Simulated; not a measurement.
# TeClNi3P3, PBE with spin-orbit coupling: a self-consistent calculation at fixed positions

Program: an electronic-structure code (development build), plane waves with its own PAW datasets. The cell is a known structure type with other elements put in, at an estimated volume. It was generated, and needn't be a real material.

## Input

Lengths are in Å, energies in eV and positions fractional. Keys for the starting density, mixing and convergence are left out.

```yaml
crystal:
  lattice:
    - [3.586392, 2.070605, 3.378856]
    - [-3.586392, 2.070605, 3.378856]
    - [0.0, -4.141209, 3.378856]
  atoms:
    - { symbol: Te, position: [0.25, 0.25, 0.25] }
    - { symbol: Cl, position: [0.5691, 0.5691, 0.5691] }
    - { symbol: Ni, position: [0.7684, 0.1991, 0.7684], spin: 2, spin_axis: [-0.68794, 0.72158, 0.07782] }
    - { symbol: Ni, position: [0.7684, 0.7684, 0.1991], spin: 2, spin_axis: [-0.68794, 0.72158, 0.07782] }
    - { symbol: Ni, position: [0.1991, 0.7684, 0.7684], spin: 2, spin_axis: [-0.68794, 0.72158, 0.07782] }
    - { symbol: P, position: [0.9734, 0.4641, 0.9734] }
    - { symbol: P, position: [0.9734, 0.9734, 0.4641] }
    - { symbol: P, position: [0.4641, 0.9734, 0.9734] }
kpoints:
  mp_grid: { grid: [4, 4, 4], shift: [0.5, 0.5, 0.5] }
magnetization:
  noncollinear: true
  spin_orbit: true
scf:
  occupations: { method: gaussian, width: 0.036 }
hamiltonian:
  pseudopotentials: { kind: paw_fr }
  xc: pbe
basis:
  ecutwfc: 420
```

## Result

- Free energy: -27849.0394 eV per cell, -3481.1299 eV per atom (its zero depends on the PAW datasets)
- Energy extrapolated to zero smearing: -27849.0361 eV per cell
- Valence electrons: 92
- k-points at the start of the run: 64
- Spin: spinor wavefunctions
- Total spin moment of the cell: about (-0.1, 0.1, 0.0) μB

Electrons near each atom are the smooth valence density's integral over a sphere (radii in Å: Te 1.40, Cl 1.28, Ni 1.38, P 1.39). The spheres may overlap, only waves up to 11 Å⁻¹ are summed, and the values aren't ionic charges. The spin moments are the program's own, under a smooth weight round each atom that overlaps its neighbours', so an atom can show some of a neighbour's spin and they needn't add up to the total.

| Atom | Electrons | Spin moment (x, y, z), μB |
|---|---|---|
| Te 1 | 14.41 | 0.00, 0.00, 0.00 |
| Cl 2 | 6.26 | 0.00, 0.00, 0.00 |
| Ni 3 | 17.74 | -0.02, 0.02, 0.00 |
| Ni 4 | 17.74 | -0.02, 0.02, 0.00 |
| Ni 5 | 17.74 | -0.02, 0.02, 0.00 |
| P 6 | 4.79 | 0.00, 0.00, 0.00 |
| P 7 | 4.79 | 0.00, 0.00, 0.00 |
| P 8 | 4.79 | 0.00, 0.00, 0.00 |

Long-wave Fourier components of the smooth valence density, as its integral over the cell times exp(-iG·r), in electrons:

| h k l | d, Å | Re | Im |
|---|---|---|---|
| 0 0 1 | 5.296 | 7.41 | 6.57 |
| 0 1 0 | 5.296 | 7.41 | 6.57 |
| 1 0 0 | 5.296 | 7.41 | 6.57 |
| 1 1 0 | 3.927 | 4.13 | 4.93 |
| 0 1 1 | 3.927 | 4.13 | 4.93 |
| 1 0 1 | 3.927 | 4.13 | 4.93 |
| 0 1 -1 | 3.586 | 0.66 | 0.00 |
| 1 0 -1 | 3.586 | 0.66 | 0.00 |
| 1 -1 0 | 3.586 | 0.66 | 0.00 |
| 1 1 1 | 3.379 | -10.5 | 53.3 |
| 1 1 -1 | 2.970 | -6.76 | -45.9 |
| 1 -1 1 | 2.970 | -6.76 | -45.9 |
| 1 -1 -1 | 2.970 | -6.76 | 45.9 |
| 0 0 2 | 2.648 | -37.9 | -2.59 |

This state isn't known to be the ground state.
